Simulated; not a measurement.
# AgCrSe2, HSE06: a self-consistent calculation at fixed positions

Program: an electronic-structure code (development build), plane waves with its own PAW datasets. The cell is strained, with displaced atoms. It was generated, and needn't be a real material.

## Input

Lengths are in Å, energies in eV and positions fractional. Keys for the starting density, mixing and convergence are left out.

```yaml
crystal:
  lattice:
    - [1.827701, 3.217043, 0.017281]
    - [-1.765303, 3.181017, -0.043108]
    - [-1.670113, 1.019687, 7.063583]
  atoms:
    - { symbol: Ag, position: [0.109454, 0.838631, 0.455591], spin: 0.0 }
    - { symbol: Cr, position: [0.026696, 0.948426, 0.996398], spin: 3.0 }
    - { symbol: Se, position: [0.336769, 0.405703, 0.797534], spin: 0.0 }
    - { symbol: Se, position: [0.741557, 0.507547, 0.228244], spin: 0.0 }
kpoints:
  mp_grid: { grid: [4, 4, 2], shift: [0, 0, 0] }
magnetization:
  spin_polarized: true
scf:
  occupations: { method: fermi_dirac }
hamiltonian:
  pseudopotentials: { kind: paw }
  xc: hse06
basis:
  ecutwfc: 420
```

## Result

The hybrid ran on the mesh above. Its free energy and density were then corrected to a 6×6×3 mesh, by adding the change that a PBE run showed between the two meshes.

- Free energy: -21913.3771 eV per cell, -5478.3443 eV per atom (its zero depends on the PAW datasets)
- Valence electrons: 65
- k-points at the start of the run: 20
- Spin: collinear
- Total spin moment of the cell: about 3.0 μB

Electrons near each atom are the smooth valence density's integral over a sphere (radii in Å: Ag 1.40, Cr 1.40, Se 1.40). The spheres may overlap, only waves up to 11 Å⁻¹ are summed, and the values aren't ionic charges. The spin moments are the program's own, from other spheres that don't overlap.

| Atom | Electrons | Spin moment, μB |
|---|---|---|
| Ag 1 | 18.18 | -0.02 |
| Cr 2 | 13.10 | 3.02 |
| Se 3 | 15.18 | -0.14 |
| Se 4 | 15.27 | -0.09 |

Long-wave Fourier components of the smooth valence density, as its integral over the cell times exp(-iG·r), in electrons:

| h k l | d, Å | Re | Im |
|---|---|---|---|
| 0 0 1 | 7.095 | 2.35 | -5.04 |
| 0 0 2 | 3.547 | 0.62 | 11.4 |
| 1 1 0 | 3.167 | 21.5 | 5.69 |
| 1 0 0 | 3.136 | 13.1 | -8.26 |
| 0 1 1 | 3.058 | 7.52 | -8.69 |
| 1 1 1 | 3.056 | -22.9 | -4.40 |
| 0 1 0 | 3.007 | -4.40 | 8.14 |
| 1 0 -1 | 3.007 | -19.5 | 12.2 |
| 1 1 -1 | 2.752 | 16.7 | 2.76 |
| 1 0 1 | 2.746 | 14.7 | -2.27 |
| 0 1 2 | 2.644 | 27.6 | 16.7 |
| 0 1 -1 | 2.549 | -9.68 | -8.40 |
| 1 1 2 | 2.547 | 7.39 | 11.3 |
| 1 0 -2 | 2.507 | 8.87 | -11.9 |

This state isn't known to be the ground state.
